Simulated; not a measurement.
# Rb3BrN, a composed functional: a self-consistent calculation at fixed positions

Program: an electronic-structure code (development build), plane waves with its own PAW datasets. The cell is a known structure type with other elements put in, at an estimated volume, with no exact symmetry. It was generated, and needn't be a real material.

## Input

Lengths are in Å, energies in eV and positions fractional. Keys for the starting density, mixing and convergence are left out.

```yaml
crystal:
  lattice:
    - [5.35275933, 0.03720134, 0.03981843]
    - [0.03720134, 5.64500283, 0.0139465]
    - [0.03981843, 0.0139465, 5.51549017]
  atoms:
    - { symbol: Rb, position: [0.456031, 0.476903, 0.997531] }
    - { symbol: Rb, position: [0.007689, 0.516558, 0.50591] }
    - { symbol: Rb, position: [0.539937, 0.001671, 0.579019] }
    - { symbol: Br, position: [0.01371, 0.009751, 0.965827] }
    - { symbol: "N", position: [0.504198, 0.464229, 0.504499] }
kpoints:
  mp_grid: { grid: [4, 3, 3], shift: [0.5, 0.0, 0.0] }
magnetization:
  spin_polarized: false
scf:
  occupations: { method: fermi_dirac }
  lower_state_search: "off"
hamiltonian:
  pseudopotentials: { kind: paw }
  xc: { exchange: { rpw86: 0.11, pbe: 0.89 }, correlation: pbe }
basis:
  ecutwfc: 420
```

## Result

- Free energy: -12986.6134 eV per cell, -2597.3227 eV per atom (its zero depends on the PAW datasets)
- Energy extrapolated to zero smearing: -12986.5404 eV per cell
- Valence electrons: 39
- k-points at the start of the run: 18
- Spin: not polarised

Electrons near each atom are the smooth valence density's integral over a sphere (radii in Å: Rb 1.40, Br 1.40, N 1.02). The spheres may overlap, only waves up to 11 Å⁻¹ are summed, and the values aren't ionic charges.

| Atom | Electrons |
|---|---|
| Rb 1 | 7.50 |
| Rb 2 | 7.51 |
| Rb 3 | 7.51 |
| Br 4 | 6.07 |
| N 5 | 4.51 |

Long-wave Fourier components of the smooth valence density, as its integral over the cell times exp(-iG·r), in electrons:

| h k l | d, Å | Re | Im |
|---|---|---|---|
| 0 1 0 | 5.645 | -5.99 | -1.78 |
| 0 0 1 | 5.515 | -5.53 | 4.96 |
| 1 0 0 | 5.352 | -5.75 | -0.84 |
| 0 1 1 | 3.954 | 3.72 | 2.52 |
| 0 1 -1 | 3.935 | 3.53 | -3.82 |
| 1 1 0 | 3.910 | 2.75 | 4.71 |
| 1 0 1 | 3.869 | 1.85 | -4.51 |
| 1 -1 0 | 3.858 | 3.08 | 0.57 |
| 1 0 -1 | 3.813 | 2.89 | -1.27 |
| 1 1 1 | 3.211 | 11.5 | -2.45 |
| 1 -1 1 | 3.172 | 11.8 | -0.67 |
| 1 1 -1 | 3.169 | 12.4 | 0.37 |
| 1 -1 -1 | 3.151 | 12.7 | 2.09 |
| 0 2 0 | 2.822 | 16.7 | 1.34 |

This state isn't known to be the ground state.
